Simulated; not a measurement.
# K2Sb2Al2O7Cr, r2SCAN: a self-consistent calculation at fixed positions

Program: an electronic-structure code (development build), plane waves with its own PAW datasets. The cell is a crystal's, with a point defect. It was generated, and needn't be a real material.

## Input

Lengths are in Å, energies in eV and positions fractional. Keys for the starting density, mixing and convergence are left out.

```yaml
crystal:
  lattice:
    - [5.718299, 0.052648, -0.003203]
    - [-2.813555, 5.021284, -0.030664]
    - [-0.004575, -0.053214, 8.08601]
  atoms:
    - { symbol: K, position: [0.334527, 0.65912, 0.590681] }
    - { symbol: K, position: [0.673634, 0.333459, 0.406066] }
    - { symbol: Sb, position: [0.331931, 0.660655, 0.149113] }
    - { symbol: Sb, position: [0.66265, 0.338858, 0.843441] }
    - { symbol: Al, position: [0.993831, 0.986436, 0.215499] }
    - { symbol: Al, position: [0.998767, 0.992825, 0.79557] }
    - { symbol: O, position: [0.162661, 0.842458, 0.293201] }
    - { symbol: O, position: [0.156409, 0.3239, 0.282128] }
    - { symbol: O, position: [0.658857, 0.83199, 0.293023] }
    - { symbol: O, position: [0.840183, 0.177322, 0.711319] }
    - { symbol: O, position: [0.34122, 0.162588, 0.713185] }
    - { symbol: O, position: [0.83304, 0.664713, 0.703664] }
    - { symbol: O, position: [0.993877, 0.998381, 0.995916] }
    - { symbol: Cr, position: [0.024007, 0.052348, 0.522867] }
kpoints:
  mp_grid: { grid: [4, 4, 3], shift: [0.5, 0.5, 0.0] }
magnetization:
  spin_polarized: false
scf:
  occupations: { method: fermi_dirac, width: 0.03 }
  lower_state_search: "off"
hamiltonian:
  pseudopotentials: { kind: paw }
  xc: r2scan
basis:
  ecutwfc: 500
```

## Result

- Free energy: -24531.0698 eV per cell, -1752.2193 eV per atom (its zero depends on the PAW datasets)
- Energy extrapolated to zero smearing: -24531.0590 eV per cell
- Valence electrons: 110
- k-points at the start of the run: 24
- Spin: not polarised

Electrons near each atom are the smooth valence density's integral over a sphere (radii in Å: K 1.40, Sb 1.40, Al 1.40, O 0.95, Cr 1.40). The spheres may overlap, only waves up to 11 Å⁻¹ are summed, and the values aren't ionic charges.

| Atom | Electrons |
|---|---|
| K 1 | 7.85 |
| K 2 | 7.84 |
| Sb 3 | 13.20 |
| Sb 4 | 13.43 |
| Al 5 | 4.62 |
| Al 6 | 4.65 |
| O 7 | 5.80 |
| O 8 | 5.78 |
| O 9 | 5.77 |
| O 10 | 5.80 |
| O 11 | 5.82 |
| O 12 | 5.78 |
| O 13 | 5.89 |
| Cr 14 | 13.31 |

Long-wave Fourier components of the smooth valence density, as its integral over the cell times exp(-iG·r), in electrons:

| h k l | d, Å | Re | Im |
|---|---|---|---|
| 0 0 1 | 8.085 | -12.5 | 2.16 |
| 0 1 0 | 5.047 | 5.88 | -4.21 |
| 1 0 0 | 5.014 | 7.40 | -1.39 |
| 1 -1 0 | 4.936 | 7.74 | 1.92 |
| 0 1 -1 | 4.306 | -25.7 | 2.72 |
| 1 0 -1 | 4.275 | 10.2 | -0.05 |
| 0 1 1 | 4.256 | 11.4 | 4.28 |
| 1 0 1 | 4.247 | -25.5 | 1.83 |
| 1 -1 1 | 4.224 | 11.8 | 0.04 |
| 1 -1 -1 | 4.203 | -25.2 | -2.91 |
| 0 0 2 | 4.043 | -15.3 | -3.15 |
| 0 1 -2 | 3.175 | -8.68 | -0.25 |
| 1 0 -2 | 3.159 | 29.7 | 0.99 |
| 1 -1 2 | 3.136 | 30.0 | 0.31 |

This state isn't known to be the ground state.
